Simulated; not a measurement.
# Co2O6Y2, PBE: a self-consistent calculation at fixed positions

Program: an electronic-structure code (development build), plane waves with its own PAW datasets. The cell is a known structure type with other elements put in, at an estimated volume. It was generated, and needn't be a real material.

## Input

Lengths are in Å, energies in eV and positions fractional. Keys for the starting density, mixing and convergence are left out.

```yaml
crystal:
  lattice:
    - [3.90394334, 0.0, 0.0]
    - [0.0, 3.90394334, 0.0]
    - [0.0, 0.0, 7.80788669]
  atoms:
    - { symbol: Co, position: [0.0, 0.0, 0.0], spin: 4.0 }
    - { symbol: Co, position: [0.0, 0.0, 0.5], spin: 4.0 }
    - { symbol: O, position: [0.5, 0.0, 0.0] }
    - { symbol: O, position: [0.5, 0.0, 0.5] }
    - { symbol: O, position: [0.0, 0.5, 0.0] }
    - { symbol: O, position: [0.0, 0.5, 0.5] }
    - { symbol: O, position: [0.0, 0.0, 0.25] }
    - { symbol: O, position: [0.0, 0.0, 0.75] }
    - { symbol: "Y", position: [0.5, 0.5, 0.25] }
    - { symbol: "Y", position: [0.5, 0.5, 0.75] }
kpoints:
  mp_grid: { grid: [5, 5, 3], shift: [0.5, 0.5, 0.0] }
magnetization:
  spin_polarized: true
scf:
  occupations: { method: fermi_dirac }
hamiltonian:
  pseudopotentials: { kind: paw }
  xc: pbe
basis:
  ecutwfc: 420
```

## Result

- Free energy: -21359.0129 eV per cell, -2135.9013 eV per atom (its zero depends on the PAW datasets)
- Energy extrapolated to zero smearing: -21358.8817 eV per cell
- Valence electrons: 92
- k-points at the start of the run: 38 (the crystal's symmetry wasn't imposed)
- Spin: collinear
- Total spin moment of the cell: about 3.5 μB

Electrons near each atom are the smooth valence density's integral over a sphere (radii in Å: Co 1.39, O 0.95, Y 1.40). The spheres may overlap, only waves up to 11 Å⁻¹ are summed, and the values aren't ionic charges. The spin moments are the program's own, from other spheres that don't overlap.

| Atom | Electrons | Spin moment, μB |
|---|---|---|
| Co 1 | 17.47 | 1.51 |
| Co 2 | 17.47 | 1.51 |
| O 3 | 5.63 | 0.04 |
| O 4 | 5.63 | 0.04 |
| O 5 | 5.63 | 0.04 |
| O 6 | 5.63 | 0.04 |
| O 7 | 5.63 | 0.04 |
| O 8 | 5.63 | 0.04 |
| Y 9 | 8.51 | 0.00 |
| Y 10 | 8.51 | 0.00 |

Long-wave Fourier components of the smooth valence density, as the integral over the cell of the density times exp(-iG·r), in electrons:

| h k l | d, Å | Re | Im |
|---|---|---|---|
| 0 0 2 | 3.904 | 24.7 | 0.00 |
| 0 1 0 | 3.904 | 24.7 | 0.00 |
| 1 0 0 | 3.904 | 24.7 | 0.00 |
| 0 1 2 | 2.760 | 24.6 | 0.00 |
| 0 1 -2 | 2.760 | 24.6 | 0.00 |
| 1 0 2 | 2.760 | 24.6 | 0.00 |
| 1 0 -2 | 2.760 | 24.6 | 0.00 |
| 1 1 0 | 2.760 | 24.6 | 0.00 |
| 1 -1 0 | 2.760 | 24.6 | 0.00 |
| 1 1 2 | 2.254 | -7.07 | 0.00 |
| 1 1 -2 | 2.254 | -7.07 | 0.00 |
| 1 -1 2 | 2.254 | -7.07 | 0.00 |
| 1 -1 -2 | 2.254 | -7.07 | 0.00 |
| 0 0 4 | 1.952 | 41.3 | 0.00 |

This state isn't known to be the ground state.
